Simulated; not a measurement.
# Tl2Tb2, PBE +U: a self-consistent calculation at fixed positions

Program: an electronic-structure code (development build), plane waves with its own PAW datasets. The cell matches entry 1527558 of the Crystallography Open Database, at 0.984 times its volume per atom.

## Input

Lengths are in Å, energies in eV and positions fractional. Keys for the starting density, mixing and convergence are left out.

```yaml
crystal:
  lattice:
    - [3.73999477, 3.73999477, 0.0]
    - [0.0, 3.73999477, 3.73999477]
    - [3.73999477, 0.0, 3.73999477]
  atoms:
    - { symbol: Tl, position: [0.25, 0.25, 0.25] }
    - { symbol: Tl, position: [0.75, 0.75, 0.75] }
    - { symbol: Tb, position: [0.0, 0.0, 0.0] }
    - { symbol: Tb, position: [0.5, 0.5, 0.5] }
kpoints:
  mp_grid: { grid: [4, 4, 4], shift: [0.0, 0.0, 0.0] }
magnetization:
  spin_polarized: true
scf:
  occupations: { method: fermi_dirac }
hamiltonian:
  pseudopotentials: { kind: paw }
  xc: pbe
  hubbard:
    projectors: all-electron-ortho-atomic
    sites: [{ species: Tb, l: f, u_eff: 6.21 }]
basis:
  ecutwfc: 420
```

## Result

- Free energy: -42776.3698 eV per cell, -10694.0925 eV per atom (its zero depends on the PAW datasets)
- Energy extrapolated to zero smearing: -42776.3236 eV per cell
- Valence electrons: 64
- k-points at the start of the run: 36 (the crystal's symmetry wasn't imposed)
- Spin: collinear
- Total spin moment of the cell: about 13.0 μB

Electrons near each atom are the smooth valence density's integral over a sphere (radii in Å: Tl 1.40, Tb 1.40). The spheres may overlap, only waves up to 11 Å⁻¹ are summed, and the values aren't ionic charges. The spin moments are the program's own, from other spheres that don't overlap.

| Atom | Electrons | Spin moment, μB |
|---|---|---|
| Tl 1 | 11.46 | -0.01 |
| Tl 2 | 11.46 | -0.01 |
| Tb 3 | 16.70 | 6.29 |
| Tb 4 | 16.70 | 6.29 |

Long-wave Fourier components of the smooth valence density, as its integral over the cell times exp(-iG·r), in electrons:

| h k l | d, Å | Re | Im |
|---|---|---|---|
| 0 1 1 | 3.740 | 9.57 | 0.00 |
| 1 0 1 | 3.740 | 9.57 | 0.00 |
| 1 1 0 | 3.740 | 9.57 | 0.00 |
| 0 1 -1 | 2.645 | 32.4 | 0.00 |
| 1 0 -1 | 2.645 | 32.4 | 0.00 |
| 1 1 2 | 2.645 | 32.4 | 0.00 |
| 1 2 1 | 2.645 | 32.4 | 0.00 |
| 1 -1 0 | 2.645 | 32.4 | 0.00 |
| 2 1 1 | 2.645 | 32.4 | 0.00 |
| 0 0 2 | 2.159 | 8.21 | 0.00 |
| 0 2 0 | 2.159 | 8.21 | 0.00 |
| 2 0 0 | 2.159 | 8.21 | 0.00 |
| 2 2 2 | 2.159 | 8.21 | 0.00 |
| 0 2 2 | 1.870 | 20.4 | 0.00 |

This state isn't known to be the ground state. An open f shell has many self-consistent states, and a run often ends in a higher one.
